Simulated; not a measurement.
# CdSnNa2S4, r2SCAN: a self-consistent calculation at fixed positions

Program: an electronic-structure code (development build), plane waves with its own PAW datasets. The cell is strained, with displaced atoms. It was generated, and needn't be a real material.

## Input

Lengths are in Å, energies in eV and positions fractional. Keys for the starting density, mixing and convergence are left out.

```yaml
crystal:
  lattice:
    - [4.561199, 4.622146, -0.052547]
    - [4.521496, -4.583028, 0.061655]
    - [4.543707, 0.076269, -4.735553]
  atoms:
    - { symbol: Cd, position: [0.96776, 0.97101, 0.516055] }
    - { symbol: Sn, position: [0.249732, 0.730814, 0.013287] }
    - { symbol: Na, position: [0.830347, 0.217534, 0.988405] }
    - { symbol: Na, position: [0.528413, 0.450811, 0.510304] }
    - { symbol: S, position: [0.595076, 0.864081, 0.948228] }
    - { symbol: S, position: [0.182933, 0.394328, 0.997007] }
    - { symbol: S, position: [0.290313, 0.08087, 0.596462] }
    - { symbol: S, position: [0.908645, 0.657741, 0.433764] }
kpoints:
  mp_grid: { grid: [4, 4, 4], shift: [0.5, 0.5, 0.5] }
magnetization:
  spin_polarized: false
scf:
  occupations: { method: fermi_dirac }
  lower_state_search: "off"
hamiltonian:
  pseudopotentials: { kind: paw }
  xc: r2scan
basis:
  ecutwfc: 500
```

## Result

- Free energy: -20913.5611 eV per cell, -2614.1951 eV per atom (its zero depends on the PAW datasets)
- Energy extrapolated to zero smearing: -20913.5611 eV per cell
- Valence electrons: 76
- k-points at the start of the run: 32
- Spin: not polarised

Electrons near each atom are the smooth valence density's integral over a sphere (radii in Å: Cd 1.40, Sn 1.40, Na 1.40, S 1.32). The spheres may overlap, only waves up to 11 Å⁻¹ are summed, and the values aren't ionic charges.

| Atom | Electrons |
|---|---|
| Cd 1 | 18.83 |
| Sn 2 | 12.71 |
| Na 3 | 8.21 |
| Na 4 | 8.43 |
| S 5 | 5.63 |
| S 6 | 5.47 |
| S 7 | 5.37 |
| S 8 | 5.50 |

Long-wave Fourier components of the smooth valence density, as the integral over the cell of the density times exp(-iG·r), in electrons:

| h k l | d, Å | Re | Im |
|---|---|---|---|
| 1 0 1 | 5.399 | -8.68 | -11.7 |
| 0 1 0 | 5.369 | 10.6 | 6.52 |
| 1 0 0 | 5.315 | 13.7 | -3.27 |
| 0 1 1 | 5.282 | -7.76 | 7.23 |
| 0 0 1 | 4.739 | -5.01 | 4.13 |
| 1 -1 0 | 4.601 | 8.54 | 2.92 |
| 1 1 1 | 4.541 | -4.41 | -5.94 |
| 1 -1 1 | 3.342 | -35.2 | 22.5 |
| 1 1 0 | 3.280 | 24.4 | 4.92 |
| 1 1 2 | 3.278 | 25.9 | 0.01 |
| 1 -1 -1 | 3.262 | -33.4 | 17.0 |
| 2 0 1 | 3.246 | -30.9 | -5.63 |
| 0 2 1 | 3.218 | -34.4 | -0.10 |
| 1 0 2 | 2.860 | 4.30 | 0.26 |

This state isn't known to be the ground state.
